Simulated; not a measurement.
# YCl6LiCs2, PBEsol: a self-consistent calculation at fixed positions

Program: an electronic-structure code (development build), plane waves with its own PAW datasets. The cell matches entry 4344486 of the Crystallography Open Database, at 1.036 times its volume per atom.

## Input

Lengths are in Å, energies in eV and positions fractional. Keys for the starting density, mixing and convergence are left out.

```yaml
crystal:
  lattice:
    - [0.0, 5.305357, 5.305357]
    - [5.305357, 0.0, 5.305357]
    - [5.305357, 5.305357, 0.0]
  atoms:
    - { symbol: "Y", position: [0.0, 0.0, 0.0] }
    - { symbol: Cl, position: [0.74954, 0.25046, 0.25046] }
    - { symbol: Cl, position: [0.25046, 0.74954, 0.25046] }
    - { symbol: Cl, position: [0.25046, 0.74954, 0.74954] }
    - { symbol: Cl, position: [0.74954, 0.25046, 0.74954] }
    - { symbol: Cl, position: [0.25046, 0.25046, 0.74954] }
    - { symbol: Cl, position: [0.74954, 0.74954, 0.25046] }
    - { symbol: Li, position: [0.5, 0.5, 0.5] }
    - { symbol: Cs, position: [0.25, 0.25, 0.25] }
    - { symbol: Cs, position: [0.75, 0.75, 0.75] }
kpoints:
  mp_grid: { grid: [3, 3, 3], shift: [0.0, 0.0, 0.0] }
magnetization:
  spin_polarized: false
scf:
  occupations: { method: fermi_dirac }
  lower_state_search: "off"
hamiltonian:
  pseudopotentials: { kind: paw }
  xc: pbesol
total_charge: 1
basis:
  ecutwfc: 420
```

## Result

- Free energy: -21558.0078 eV per cell, -2155.8008 eV per atom (its zero depends on the PAW datasets)
- Energy extrapolated to zero smearing: -21557.8754 eV per cell
- Valence electrons: 73
- k-points at the start of the run: 4
- Spin: not polarised

Electrons near each atom are the smooth valence density's integral over a sphere (radii in Å: Y 1.40, Cl 1.28, Li 1.40, Cs 1.40). The spheres may overlap, only waves up to 11 Å⁻¹ are summed, and the values aren't ionic charges.

| Atom | Electrons |
|---|---|
| Y 1 | 8.77 |
| Cl 2 | 6.13 |
| Cl 3 | 6.13 |
| Cl 4 | 6.13 |
| Cl 5 | 6.13 |
| Cl 6 | 6.13 |
| Cl 7 | 6.13 |
| Li 8 | 2.45 |
| Cs 9 | 6.65 |
| Cs 10 | 6.65 |

Long-wave Fourier components of the smooth valence density, as its integral over the cell times exp(-iG·r), in electrons:

| h k l | d, Å | Re | Im |
|---|---|---|---|
| 0 1 0 | 6.126 | 6.12 | 0.00 |
| 1 0 0 | 6.126 | 6.12 | 0.00 |
| 1 1 1 | 6.126 | 6.12 | 0.00 |
| 0 0 1 | 6.126 | 6.12 | 0.00 |
| 0 1 1 | 5.305 | 9.57 | 0.00 |
| 1 0 1 | 5.305 | 9.57 | 0.00 |
| 1 1 0 | 5.305 | 9.57 | 0.00 |
| 1 2 1 | 3.752 | 7.96 | 0.00 |
| 2 1 1 | 3.752 | 7.96 | 0.00 |
| 0 1 -1 | 3.752 | 7.96 | 0.00 |
| 1 0 -1 | 3.752 | 7.96 | 0.00 |
| 1 1 2 | 3.752 | 7.96 | 0.00 |
| 1 -1 0 | 3.752 | 7.96 | 0.00 |
| 0 2 1 | 3.199 | 3.73 | 0.00 |

This state isn't known to be the ground state.
